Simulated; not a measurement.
# Ni4H4S4, PBE: a self-consistent calculation at fixed positions

Program: an electronic-structure code (development build), plane waves with its own PAW datasets. The cell is a known structure type with other elements put in, then strained and with its atoms displaced. It was generated, and needn't be a real material.

## Input

Lengths are in Å, energies in eV and positions fractional. Keys for the starting density, mixing and convergence are left out.

```yaml
crystal:
  lattice:
    - [4.987228, 0.011822, -0.055553]
    - [0.011822, 4.794096, -0.058248]
    - [-0.055553, -0.058248, 5.099466]
  atoms:
    - { symbol: Ni, position: [0.969214, 0.973771, 0.983739] }
    - { symbol: Ni, position: [0.505506, 0.020821, 0.484306] }
    - { symbol: Ni, position: [0.486302, 0.547024, 0.029206] }
    - { symbol: Ni, position: [0.009344, 0.456404, 0.517529] }
    - { symbol: H, position: [0.37045, 0.107463, 0.869314] }
    - { symbol: H, position: [0.108937, 0.881044, 0.369428] }
    - { symbol: H, position: [0.865386, 0.386966, 0.128848] }
    - { symbol: H, position: [0.631894, 0.615323, 0.62381] }
    - { symbol: S, position: [0.373072, 0.400936, 0.400393] }
    - { symbol: S, position: [0.121775, 0.606455, 0.894129] }
    - { symbol: S, position: [0.88277, 0.113326, 0.592056] }
    - { symbol: S, position: [0.619053, 0.873861, 0.115345] }
kpoints:
  mp_grid: { grid: [4, 4, 4], shift: [0.5, 0.5, 0.5] }
magnetization:
  spin_polarized: false
scf:
  occupations: { method: fermi_dirac }
  lower_state_search: "off"
hamiltonian:
  pseudopotentials: { kind: paw }
  xc: pbe
basis:
  ecutwfc: 420
```

## Result

- Free energy: -27022.5321 eV per cell, -2251.8777 eV per atom (its zero depends on the PAW datasets)
- Energy extrapolated to zero smearing: -27022.4717 eV per cell
- Valence electrons: 100
- k-points at the start of the run: 32
- Spin: not polarised

Electrons near each atom are the smooth valence density's integral over a sphere (radii in Å: Ni 1.38, H 0.66, S 1.32). The spheres may overlap, only waves up to 11 Å⁻¹ are summed, and the values aren't ionic charges.

| Atom | Electrons |
|---|---|
| Ni 1 | 18.53 |
| Ni 2 | 18.52 |
| Ni 3 | 19.00 |
| Ni 4 | 18.91 |
| H 5 | 0.54 |
| H 6 | 0.55 |
| H 7 | 0.54 |
| H 8 | 0.54 |
| S 9 | 6.04 |
| S 10 | 6.06 |
| S 11 | 6.29 |
| S 12 | 6.68 |

Long-wave Fourier components of the smooth valence density, as its integral over the cell times exp(-iG·r), in electrons:

| h k l | d, Å | Re | Im |
|---|---|---|---|
| 0 0 1 | 5.098 | -0.67 | -1.50 |
| 1 0 0 | 4.986 | -0.06 | 1.18 |
| 0 1 0 | 4.793 | 0.35 | 1.32 |
| 1 0 -1 | 3.604 | -0.18 | -9.79 |
| 0 1 -1 | 3.534 | -1.14 | 17.0 |
| 1 0 1 | 3.526 | -0.16 | 13.2 |
| 1 1 0 | 3.463 | -0.68 | 6.19 |
| 0 1 1 | 3.452 | 1.10 | 18.5 |
| 1 -1 0 | 3.448 | 0.09 | 14.8 |
| 1 1 -1 | 2.909 | 46.7 | 1.89 |
| 1 -1 1 | 2.858 | 46.5 | -1.02 |
| 1 -1 -1 | 2.854 | 45.1 | 4.65 |
| 1 1 1 | 2.823 | 45.0 | 2.60 |
| 0 0 2 | 2.549 | 50.0 | -2.22 |

This state isn't known to be the ground state.
